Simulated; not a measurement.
# I3CsGe, PBE: a self-consistent calculation at fixed positions

Program: an electronic-structure code (development build), plane waves with its own PAW datasets. The cell is strained, with displaced atoms. It was generated, and needn't be a real material.

## Input

Lengths are in Å, energies in eV and positions fractional. Keys for the starting density, mixing and convergence are left out.

```yaml
crystal:
  lattice:
    - [4.121363, 2.418049, 3.593612]
    - [-4.161088, 2.440493, 3.625241]
    - [-0.000425, -4.841091, 3.597514]
  atoms:
    - { symbol: I, position: [0.510749, 0.974343, 0.535615] }
    - { symbol: I, position: [0.504644, 0.502321, 0.952694] }
    - { symbol: I, position: [0.019013, 0.519218, 0.476644] }
    - { symbol: Cs, position: [0.030326, 0.046069, 0.028412] }
    - { symbol: Ge, position: [0.5252, 0.536826, 0.545031] }
kpoints:
  mp_grid: { grid: [3, 3, 3], shift: [0.0, 0.0, 0.0] }
magnetization:
  spin_polarized: false
scf:
  occupations: { method: fermi_dirac }
  lower_state_search: "off"
hamiltonian:
  pseudopotentials: { kind: paw }
  xc: pbe
basis:
  ecutwfc: 420
```

## Result

- Free energy: -32508.4189 eV per cell, -6501.6838 eV per atom (its zero depends on the PAW datasets)
- Energy extrapolated to zero smearing: -32508.4189 eV per cell
- Valence electrons: 74
- k-points at the start of the run: 14
- Spin: not polarised

Electrons near each atom are the smooth valence density's integral over a sphere (radii in Å: I 1.40, Cs 1.40, Ge 1.40). The spheres may overlap, only waves up to 11 Å⁻¹ are summed, and the values aren't ionic charges.

| Atom | Electrons |
|---|---|
| I 1 | 15.14 |
| I 2 | 15.18 |
| I 3 | 15.09 |
| Cs 4 | 6.67 |
| Ge 5 | 12.76 |

Long-wave Fourier components of the smooth valence density, as its integral over the cell times exp(-iG·r), in electrons:

| h k l | d, Å | Re | Im |
|---|---|---|---|
| 0 0 1 | 6.025 | -20.4 | 7.70 |
| 0 1 0 | 6.024 | -20.6 | 5.32 |
| 1 0 0 | 5.968 | -20.6 | 0.38 |
| 1 1 0 | 4.346 | 2.32 | -5.33 |
| 0 1 1 | 4.330 | 1.90 | -10.3 |
| 1 0 1 | 4.310 | 1.84 | -14.1 |
| 0 1 -1 | 4.193 | 4.33 | -4.24 |
| 1 0 -1 | 4.173 | 4.11 | 10.7 |
| 1 -1 0 | 4.141 | 3.48 | 3.95 |
| 1 1 1 | 3.605 | 29.4 | 4.37 |
| 1 1 -1 | 3.449 | 25.2 | -4.54 |
| 1 -1 1 | 3.413 | 25.6 | 1.71 |
| 1 -1 -1 | 3.412 | 27.0 | -7.66 |
| 0 0 2 | 3.012 | 38.2 | -1.84 |

This state isn't known to be the ground state.
